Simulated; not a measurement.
# Si4Co2Tb2, PBE +U: a self-consistent calculation at fixed positions

Program: an electronic-structure code (development build), plane waves with its own PAW datasets. The cell matches entry 1534004 of the Crystallography Open Database, at 1.023 times its volume per atom.

## Input

Lengths are in Å, energies in eV and positions fractional. Keys for the starting density, mixing and convergence are left out.

```yaml
crystal:
  lattice:
    - [2.0296222, 8.20412688, 0.0]
    - [2.0296222, -8.20412688, 0.0]
    - [0.0, 0.0, -3.99677899]
  atoms:
    - { symbol: Si, position: [0.7502, 0.2498, 0.75] }
    - { symbol: Si, position: [0.2498, 0.7502, 0.25] }
    - { symbol: Co, position: [0.3246, 0.6754, 0.75], spin: 3.0 }
    - { symbol: Co, position: [0.6754, 0.3246, 0.25], spin: -3.0 }
    - { symbol: Tb, position: [0.1054, 0.8946, 0.75], spin: 6.0 }
    - { symbol: Tb, position: [0.8946, 0.1054, 0.25], spin: -6.0 }
    - { symbol: Si, position: [0.4478, 0.5522, 0.75] }
    - { symbol: Si, position: [0.5522, 0.4478, 0.25] }
kpoints:
  mp_grid: { grid: [5, 5, 5], shift: [0.0, 0.0, 0.5] }
magnetization:
  spin_polarized: true
scf:
  occupations: { method: gaussian, width: 0.0312 }
hamiltonian:
  pseudopotentials: { kind: paw }
  xc: pbe
  hubbard:
    projectors: all-electron-ortho-atomic
    sites:
      - { species: Co, l: d, u_eff: 1.94 }
      - { species: Tb, l: f, u_eff: 5.7 }
basis:
  ecutwfc: 420
```

## Result

- Free energy: -32684.8326 eV per cell, -4085.6041 eV per atom (its zero depends on the PAW datasets)
- Energy extrapolated to zero smearing: -32684.8310 eV per cell
- Valence electrons: 88
- k-points at the start of the run: 27
- Spin: collinear
- Total spin moment of the cell: about 0.0 μB

Electrons near each atom are the smooth valence density's integral over a sphere (radii in Å: Si 1.40, Co 1.39, Tb 1.40). The spheres may overlap, only waves up to 11 Å⁻¹ are summed, and the values aren't ionic charges. The spin moments are the program's own, from other spheres that don't overlap.

| Atom | Electrons | Spin moment, μB |
|---|---|---|
| Si 1 | 3.58 | 0.00 |
| Si 2 | 3.58 | 0.00 |
| Co 3 | 17.42 | 0.00 |
| Co 4 | 17.42 | 0.00 |
| Tb 5 | 16.74 | 6.06 |
| Tb 6 | 16.74 | -6.06 |
| Si 7 | 3.75 | 0.01 |
| Si 8 | 3.75 | -0.01 |

Long-wave Fourier components of the smooth valence density, as its integral over the cell times exp(-iG·r), in electrons:

| h k l | d, Å | Re | Im |
|---|---|---|---|
| 1 -1 0 | 8.204 | -12.2 | 0.00 |
| 2 -2 0 | 4.102 | -28.5 | 0.00 |
| 0 1 0 | 3.941 | 5.15 | 0.00 |
| 1 0 0 | 3.941 | 5.15 | 0.00 |
| 1 -1 1 | 3.593 | 0.91 | 0.00 |
| 1 -1 -1 | 3.593 | -0.91 | 0.00 |
| 1 -2 0 | 3.260 | 14.8 | 0.00 |
| 2 -1 0 | 3.260 | 14.8 | 0.00 |
| 2 -2 1 | 2.863 | 32.2 | 0.00 |
| 2 -2 -1 | 2.863 | -32.2 | 0.00 |
| 0 1 1 | 2.806 | -33.9 | 0.00 |
| 0 1 -1 | 2.806 | 33.9 | 0.00 |
| 1 0 1 | 2.806 | 33.9 | 0.00 |
| 1 0 -1 | 2.806 | -33.9 | 0.00 |

This state isn't known to be the ground state. An open f shell has many self-consistent states, and a run often ends in a higher one.
